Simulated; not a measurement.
# NaLa4As3, PBE: a self-consistent calculation at fixed positions

Program: an electronic-structure code (development build), plane waves with its own PAW datasets. The cell is a known structure type with other elements put in, at an estimated volume. It was generated, and needn't be a real material.

## Input

Lengths are in Å, energies in eV and positions fractional. Keys for the starting density, mixing and convergence are left out.

```yaml
crystal:
  lattice:
    - [2.4071, 4.169212, 0.0]
    - [-2.4071, 4.169212, 0.0]
    - [0.0, -2.779475, 12.647268]
  atoms:
    - { symbol: Na, position: [0.5, 0.5, 0.5] }
    - { symbol: La, position: [0.09206, 0.09206, 0.27618] }
    - { symbol: La, position: [0.90794, 0.90794, 0.72382] }
    - { symbol: La, position: [0.3006, 0.3006, 0.9018] }
    - { symbol: La, position: [0.6994, 0.6994, 0.0982] }
    - { symbol: As, position: [0.22599, 0.22599, 0.67797] }
    - { symbol: As, position: [0.77401, 0.77401, 0.32203] }
    - { symbol: As, position: [0.0, 0.0, 0.0] }
kpoints:
  mp_grid: { grid: [4, 4, 2], shift: [0.5, 0.5, 0.0] }
magnetization:
  spin_polarized: false
scf:
  occupations: { method: fermi_dirac }
  lower_state_search: "off"
hamiltonian:
  pseudopotentials: { kind: paw }
  xc: pbe
basis:
  ecutwfc: 420
```

## Result

- Free energy: -41061.3237 eV per cell, -5132.6655 eV per atom (its zero depends on the PAW datasets)
- Energy extrapolated to zero smearing: -41061.2381 eV per cell
- Valence electrons: 98
- k-points at the start of the run: 12
- Spin: not polarised

Electrons near each atom are the smooth valence density's integral over a sphere (radii in Å: Na 1.40, La 1.40, As 1.40). The spheres may overlap, only waves up to 11 Å⁻¹ are summed, and the values aren't ionic charges.

| Atom | Electrons |
|---|---|
| Na 1 | 8.15 |
| La 2 | 8.31 |
| La 3 | 8.31 |
| La 4 | 8.32 |
| La 5 | 8.32 |
| As 6 | 14.28 |
| As 7 | 14.28 |
| As 8 | 14.19 |

Long-wave Fourier components of the smooth valence density, as its integral over the cell times exp(-iG·r), in electrons:

| h k l | d, Å | Re | Im |
|---|---|---|---|
| 0 0 1 | 12.647 | 6.54 | 0.00 |
| 0 0 2 | 6.324 | -5.55 | 0.00 |
| 0 0 3 | 4.216 | 31.0 | 0.00 |
| 1 1 -1 | 4.144 | 14.6 | 0.00 |
| 0 1 0 | 4.144 | 14.6 | 0.00 |
| 1 0 0 | 4.144 | 14.6 | 0.00 |
| 1 1 0 | 4.072 | -8.52 | 0.00 |
| 0 1 -1 | 4.072 | -8.53 | 0.00 |
| 1 0 -1 | 4.072 | -8.53 | 0.00 |
| 0 1 1 | 3.817 | 33.7 | 0.00 |
| 1 0 1 | 3.817 | 33.7 | 0.00 |
| 1 1 -2 | 3.817 | 33.7 | 0.00 |
| 1 1 1 | 3.654 | -1.00 | 0.00 |
| 0 1 -2 | 3.654 | -1.01 | 0.00 |

This state isn't known to be the ground state.
